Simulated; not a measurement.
# Fe2S2, r2SCAN +U: a self-consistent calculation at fixed positions

Program: an electronic-structure code (development build), plane waves with its own PAW datasets. The cell is a known structure type with other elements put in, at an estimated volume. It was generated, and needn't be a real material.

## Input

Lengths are in Å, energies in eV and positions fractional. Keys for the starting density, mixing and convergence are left out.

```yaml
crystal:
  lattice:
    - [5.19956502, 2.59978251, 2.59978251]
    - [2.59978251, 5.19956502, 2.59978251]
    - [2.59978251, 2.59978251, 5.19956502]
  symmetry: { detect: false, time_reversal: true }
  atoms:
    - { symbol: Fe, position: [0.0, 0.0, 0.0], spin: 4.0 }
    - { symbol: Fe, position: [0.5, 0.5, 0.5], spin: -4.0 }
    - { symbol: S, position: [0.25, 0.25, 0.25] }
    - { symbol: S, position: [0.75, 0.75, 0.75] }
kpoints:
  mp_grid: { grid: [6, 6, 6], shift: [0.0, 0.0, 0.0] }
magnetization:
  spin_polarized: true
scf:
  occupations: { method: fermi_dirac, width: 0.0514 }
hamiltonian:
  pseudopotentials: { kind: paw }
  xc: r2scan
  hubbard:
    projectors: all-electron-ortho-atomic
    sites: [{ species: Fe, l: d, u_eff: 2.42 }]
basis:
  ecutwfc: 500
```

## Result

- Free energy: -10783.7382 eV per cell, -2695.9345 eV per atom (its zero depends on the PAW datasets)
- Energy extrapolated to zero smearing: -10783.7382 eV per cell
- Valence electrons: 44
- k-points at the start of the run: 112
- Spin: collinear
- Total spin moment of the cell: about 0.0 μB

Electrons near each atom are the smooth valence density's integral over a sphere (radii in Å: Fe 1.40, S 1.32). The spheres may overlap, only waves up to 11 Å⁻¹ are summed, and the values aren't ionic charges. The spin moments are the program's own, from other spheres that don't overlap.

| Atom | Electrons | Spin moment, μB |
|---|---|---|
| Fe 1 | 14.93 | 3.56 |
| Fe 2 | 14.93 | -3.56 |
| S 3 | 5.45 | 0.00 |
| S 4 | 5.45 | 0.00 |

Long-wave Fourier components of the smooth valence density, as the integral over the cell of the density times exp(-iG·r), in electrons:

| h k l | d, Å | Re | Im |
|---|---|---|---|
| 0 0 1 | 3.135 | -0.09 | 0.00 |
| 1 0 0 | 3.135 | 0.09 | 0.00 |
| 0 1 1 | 3.002 | 17.2 | 0.00 |
| 1 0 1 | 3.002 | 17.3 | 0.00 |
| 1 1 0 | 3.002 | 17.2 | 0.00 |
| 2 2 2 | 3.002 | 17.2 | 0.00 |
| 1 1 2 | 2.600 | 24.7 | 0.00 |
| 2 1 1 | 2.600 | 24.7 | 0.00 |
| 1 2 1 | 2.600 | 24.7 | 0.00 |
| 1 2 2 | 2.386 | 0.09 | 0.00 |
| 2 2 1 | 2.386 | -0.09 | 0.00 |
| 2 2 3 | 2.001 | -0.12 | 0.00 |
| 3 2 2 | 2.001 | 0.12 | 0.00 |
| 0 1 -1 | 1.838 | 16.7 | 0.00 |

This state isn't known to be the ground state.
